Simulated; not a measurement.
# Mn3Ir, a composed functional: a self-consistent calculation at fixed positions

Program: an electronic-structure code (development build), plane waves with its own PAW datasets. The cell is a crystal's, with a point defect. It was generated, and needn't be a real material.

## Input

Lengths are in Å, energies in eV and positions fractional. Keys for the starting density, mixing and convergence are left out.

```yaml
crystal:
  lattice:
    - [3.877045, -0.010419, 0.007862]
    - [-0.010419, 3.866931, -0.045282]
    - [0.007429, -0.042791, 3.652226]
  atoms:
    - { symbol: Mn, position: [0.010763, 0.509412, 0.482324] }
    - { symbol: Mn, position: [0.529386, 0.997635, 0.489161] }
    - { symbol: Mn, position: [0.042062, 0.99814, 0.991349] }
    - { symbol: Ir, position: [0.488404, 0.489337, 0.018448] }
kpoints:
  mp_grid: { grid: [5, 5, 5], shift: [0.0, 0.5, 0.0] }
magnetization:
  spin_polarized: false
scf:
  occupations: { method: fermi_dirac, width: 0.0313 }
  lower_state_search: "off"
hamiltonian:
  pseudopotentials: { kind: paw }
  xc: { exchange: r2scan, correlation: pbesol }
basis:
  ecutwfc: 500
```

## Result

- Free energy: -23682.5325 eV per cell, -5920.6331 eV per atom (its zero depends on the PAW datasets)
- Energy extrapolated to zero smearing: -23682.5221 eV per cell
- Valence electrons: 62
- k-points at the start of the run: 63
- Spin: not polarised

Electrons near each atom are the smooth valence density's integral over a sphere (radii in Å: Mn 1.40, Ir 1.40). The spheres may overlap, only waves up to 11 Å⁻¹ are summed, and the values aren't ionic charges.

| Atom | Electrons |
|---|---|
| Mn 1 | 14.66 |
| Mn 2 | 14.64 |
| Mn 3 | 14.64 |
| Ir 4 | 16.08 |

Long-wave Fourier components of the smooth valence density, as the integral over the cell of the density times exp(-iG·r), in electrons:

| h k l | d, Å | Re | Im |
|---|---|---|---|
| 1 0 0 | 3.877 | -0.52 | -2.63 |
| 0 1 0 | 3.866 | -0.27 | 0.20 |
| 0 0 1 | 3.651 | 0.15 | -2.83 |
| 1 -1 0 | 2.745 | -0.92 | -0.60 |
| 1 1 0 | 2.730 | -0.94 | 1.71 |
| 0 1 -1 | 2.686 | 0.82 | -3.17 |
| 1 0 1 | 2.663 | 0.58 | -3.18 |
| 1 0 -1 | 2.653 | 0.38 | -5.35 |
| 0 1 1 | 2.624 | 0.90 | 0.76 |
| 1 -1 1 | 2.215 | 31.0 | -2.78 |
| 1 1 -1 | 2.201 | 30.1 | -4.63 |
| 1 -1 -1 | 2.174 | 29.9 | -4.91 |
| 1 1 1 | 2.172 | 30.5 | -2.37 |
| 2 0 0 | 1.938 | 25.3 | -6.40 |

This state isn't known to be the ground state. Spin polarisation was switched off, and a magnetic state may lie much lower.
